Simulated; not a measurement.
# Mo2Ti2B2, HSE06: a self-consistent calculation at fixed positions

Program: an electronic-structure code (development build), plane waves with its own PAW datasets. The cell is a known structure type with other elements put in, at an estimated volume. It was generated, and needn't be a real material.

## Input

Lengths are in Å, energies in eV and positions fractional. Keys for the starting density, mixing and convergence are left out.

```yaml
crystal:
  lattice:
    - [3.224981, 0.0, 0.0]
    - [1.61249, -7.020759, 0.0]
    - [0.0, 0.0, -3.114536]
  atoms:
    - { symbol: Mo, position: [0.0891, 0.8218, 0.75], spin: 2.0 }
    - { symbol: Mo, position: [0.9109, 0.1782, 0.25], spin: 2.0 }
    - { symbol: Ti, position: [0.304, 0.392, 0.75], spin: 1.0 }
    - { symbol: Ti, position: [0.696, 0.608, 0.25], spin: 1.0 }
    - { symbol: B, position: [0.465, 0.07, 0.75], spin: 0.0 }
    - { symbol: B, position: [0.535, 0.93, 0.25], spin: 0.0 }
kpoints:
  mp_grid: { grid: [6, 3, 6], shift: [0, 0, 0] }
magnetization:
  spin_polarized: true
scf:
  occupations: { method: fermi_dirac }
hamiltonian:
  pseudopotentials: { kind: paw }
  xc: hse06
basis:
  ecutwfc: 420
```

## Result

- Free energy: -15228.3778 eV per cell, -2538.0630 eV per atom (its zero depends on the PAW datasets)
- Energy extrapolated to zero smearing: -15228.3494 eV per cell
- Valence electrons: 58
- k-points at the start of the run: 40
- Spin: collinear
- Total spin moment of the cell: about 1.5 μB

Electrons near each atom are the smooth valence density's integral over a sphere (radii in Å: Mo 1.40, Ti 1.40, B 1.15). The spheres may overlap, only waves up to 11 Å⁻¹ are summed, and the values aren't ionic charges. The spin moments are the program's own, from other spheres that don't overlap.

| Atom | Electrons | Spin moment, μB |
|---|---|---|
| Mo 1 | 13.00 | -0.09 |
| Mo 2 | 13.00 | -0.09 |
| Ti 3 | 11.32 | 0.49 |
| Ti 4 | 11.32 | 0.49 |
| B 5 | 3.28 | 0.01 |
| B 6 | 3.28 | 0.01 |

Long-wave Fourier components of the smooth valence density, as its integral over the cell times exp(-iG·r), in electrons:

| h k l | d, Å | Re | Im |
|---|---|---|---|
| 0 1 0 | 7.021 | -1.31 | 0.00 |
| 0 2 0 | 3.510 | -5.58 | 0.00 |
| 1 0 0 | 3.143 | 5.78 | 0.00 |
| 1 1 0 | 3.143 | 5.79 | 0.00 |
| 0 1 1 | 2.847 | -3.24 | 0.00 |
| 0 1 -1 | 2.847 | 3.24 | 0.00 |
| 1 2 0 | 2.656 | 7.87 | 0.00 |
| 1 -1 0 | 2.656 | 7.88 | 0.00 |
| 0 3 0 | 2.340 | -5.14 | 0.00 |
| 0 2 1 | 2.330 | -18.5 | 0.00 |
| 0 2 -1 | 2.330 | 18.5 | 0.00 |
| 1 0 1 | 2.212 | 15.9 | 0.00 |
| 1 0 -1 | 2.212 | -15.9 | 0.00 |
| 1 1 1 | 2.212 | -15.9 | 0.00 |

This state isn't known to be the ground state.
